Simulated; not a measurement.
# Cu4Ga4S8, PBE: a self-consistent calculation at fixed positions

Program: an electronic-structure code (development build), plane waves with its own PAW datasets. The cell is strained, with displaced atoms. It was generated, and needn't be a real material.

## Input

Lengths are in Å, energies in eV and positions fractional. Keys for the starting density, mixing and convergence are left out.

```yaml
crystal:
  lattice:
    - [-2.741794, 2.54284, 5.279396]
    - [5.510531, 0.02474, 0.001124]
    - [2.791275, 7.85699, -5.370775]
  atoms:
    - { symbol: Cu, position: [0.989816, 0.98691, 0.006042] }
    - { symbol: Cu, position: [0.501094, 0.00705, 0.495976] }
    - { symbol: Cu, position: [0.125138, 0.279645, 0.613995] }
    - { symbol: Cu, position: [0.647973, 0.240482, 0.124932] }
    - { symbol: Ga, position: [0.272733, 0.484132, 0.244146] }
    - { symbol: Ga, position: [0.723559, 0.473221, 0.750639] }
    - { symbol: Ga, position: [0.380253, 0.747562, 0.875117] }
    - { symbol: Ga, position: [0.880911, 0.756169, 0.36596] }
    - { symbol: S, position: [0.335316, 0.362194, 0.060072] }
    - { symbol: S, position: [0.807988, 0.381823, 0.557588] }
    - { symbol: S, position: [0.166609, 0.093997, 0.44212] }
    - { symbol: S, position: [0.689469, 0.15789, 0.920052] }
    - { symbol: S, position: [0.060907, 0.867517, 0.805722] }
    - { symbol: S, position: [0.566819, 0.875484, 0.306848] }
    - { symbol: S, position: [0.444197, 0.639133, 0.686392] }
    - { symbol: S, position: [0.937303, 0.61258, 0.188539] }
kpoints:
  mp_grid: { grid: [3, 4, 2], shift: [0.0, 0.5, 0.0] }
magnetization:
  spin_polarized: false
scf:
  occupations: { method: fermi_dirac }
  lower_state_search: "off"
hamiltonian:
  pseudopotentials: { kind: paw }
  xc: pbe
basis:
  ecutwfc: 420
```

## Result

- Free energy: -48857.4019 eV per cell, -3053.5876 eV per atom (its zero depends on the PAW datasets)
- Energy extrapolated to zero smearing: -48857.4014 eV per cell
- Valence electrons: 176
- k-points at the start of the run: 12
- Spin: not polarised

Electrons near each atom are the smooth valence density's integral over a sphere (radii in Å: Cu 1.40, Ga 1.40, S 1.32). The spheres may overlap, only waves up to 11 Å⁻¹ are summed, and the values aren't ionic charges.

| Atom | Electrons |
|---|---|
| Cu 1 | 18.60 |
| Cu 2 | 18.75 |
| Cu 3 | 18.69 |
| Cu 4 | 18.92 |
| Ga 5 | 12.13 |
| Ga 6 | 12.58 |
| Ga 7 | 12.23 |
| Ga 8 | 12.46 |
| S 9 | 5.44 |
| S 10 | 5.48 |
| S 11 | 5.51 |
| S 12 | 5.65 |
| S 13 | 5.37 |
| S 14 | 5.47 |
| S 15 | 5.51 |
| S 16 | 5.47 |

Long-wave Fourier components of the smooth valence density, as the integral over the cell of the density times exp(-iG·r), in electrons:

| h k l | d, Å | Re | Im |
|---|---|---|---|
| 0 0 1 | 9.401 | -0.33 | -1.94 |
| 1 0 0 | 5.800 | -1.67 | 3.85 |
| 1 0 -1 | 5.302 | -1.32 | 6.13 |
| 0 1 0 | 4.891 | 10.2 | -13.9 |
| 1 -1 -1 | 4.889 | 12.0 | -8.62 |
| 0 1 1 | 4.755 | 1.33 | -2.36 |
| 1 -1 0 | 4.720 | -2.10 | 1.65 |
| 0 0 2 | 4.700 | 12.4 | -12.9 |
| 1 0 1 | 4.637 | 12.3 | 11.6 |
| 1 -1 -2 | 4.035 | -5.72 | -1.20 |
| 0 1 -1 | 4.016 | 0.85 | 5.63 |
| 1 0 -2 | 3.951 | 3.67 | 1.28 |
| 0 1 2 | 3.799 | -0.17 | 1.75 |
| 1 -1 1 | 3.764 | 0.73 | -3.87 |

This state isn't known to be the ground state.
